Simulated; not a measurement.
# EuP2Mn2, PBE: a self-consistent calculation at fixed positions

Program: an electronic-structure code (development build), plane waves with its own PAW datasets. The cell is strained, with displaced atoms. It was generated, and needn't be a real material.

## Input

Lengths are in Å, energies in eV and positions fractional. Keys for the starting density, mixing and convergence are left out.

```yaml
crystal:
  lattice:
    - [1.982809, 3.545149, 0.055893]
    - [-1.996775, 3.553212, -0.000545]
    - [0.09582, 0.054254, 6.836786]
  atoms:
    - { symbol: Eu, position: [0.003075, 0.998778, 0.999529] }
    - { symbol: P, position: [0.336815, 0.320932, 0.268455] }
    - { symbol: P, position: [0.6804, 0.668068, 0.734642] }
    - { symbol: Mn, position: [0.33381, 0.329791, 0.621018] }
    - { symbol: Mn, position: [0.671074, 0.673013, 0.367241] }
kpoints:
  mp_grid: { grid: [5, 5, 3], shift: [0.5, 0.5, 0.0] }
magnetization:
  spin_polarized: false
scf:
  occupations: { method: fermi_dirac }
  lower_state_search: "off"
hamiltonian:
  pseudopotentials: { kind: paw }
  xc: pbe
basis:
  ecutwfc: 420
```

## Result

- Free energy: -18071.4727 eV per cell, -3614.2945 eV per atom (its zero depends on the PAW datasets)
- Energy extrapolated to zero smearing: -18070.9464 eV per cell
- Valence electrons: 57
- k-points at the start of the run: 38
- Spin: not polarised

Electrons near each atom are the smooth valence density's integral over a sphere (radii in Å: Eu 1.40, P 1.39, Mn 1.40). The spheres may overlap, only waves up to 11 Å⁻¹ are summed, and the values aren't ionic charges.

| Atom | Electrons |
|---|---|
| Eu 1 | 14.73 |
| P 2 | 4.72 |
| P 3 | 4.65 |
| Mn 4 | 14.44 |
| Mn 5 | 14.45 |

Long-wave Fourier components of the smooth valence density, as its integral over the cell times exp(-iG·r), in electrons:

| h k l | d, Å | Re | Im |
|---|---|---|---|
| 0 0 1 | 6.834 | -5.35 | -0.66 |
| 1 1 0 | 3.549 | -4.02 | 0.22 |
| 0 1 0 | 3.477 | -2.00 | 0.11 |
| 1 0 0 | 3.464 | -2.41 | 0.08 |
| 0 0 2 | 3.417 | 5.66 | 0.11 |
| 1 1 1 | 3.170 | 8.65 | -0.26 |
| 1 0 1 | 3.131 | 27.3 | 0.51 |
| 1 1 -1 | 3.129 | 27.8 | -1.40 |
| 0 1 -1 | 3.120 | 7.07 | 0.51 |
| 0 1 1 | 3.078 | 26.9 | 0.60 |
| 1 0 -1 | 3.050 | 7.11 | -0.05 |
| 1 1 2 | 2.481 | 24.2 | 0.69 |
| 1 0 2 | 2.473 | -6.30 | -1.13 |
| 0 1 -2 | 2.458 | 24.3 | -1.28 |

This state isn't known to be the ground state.
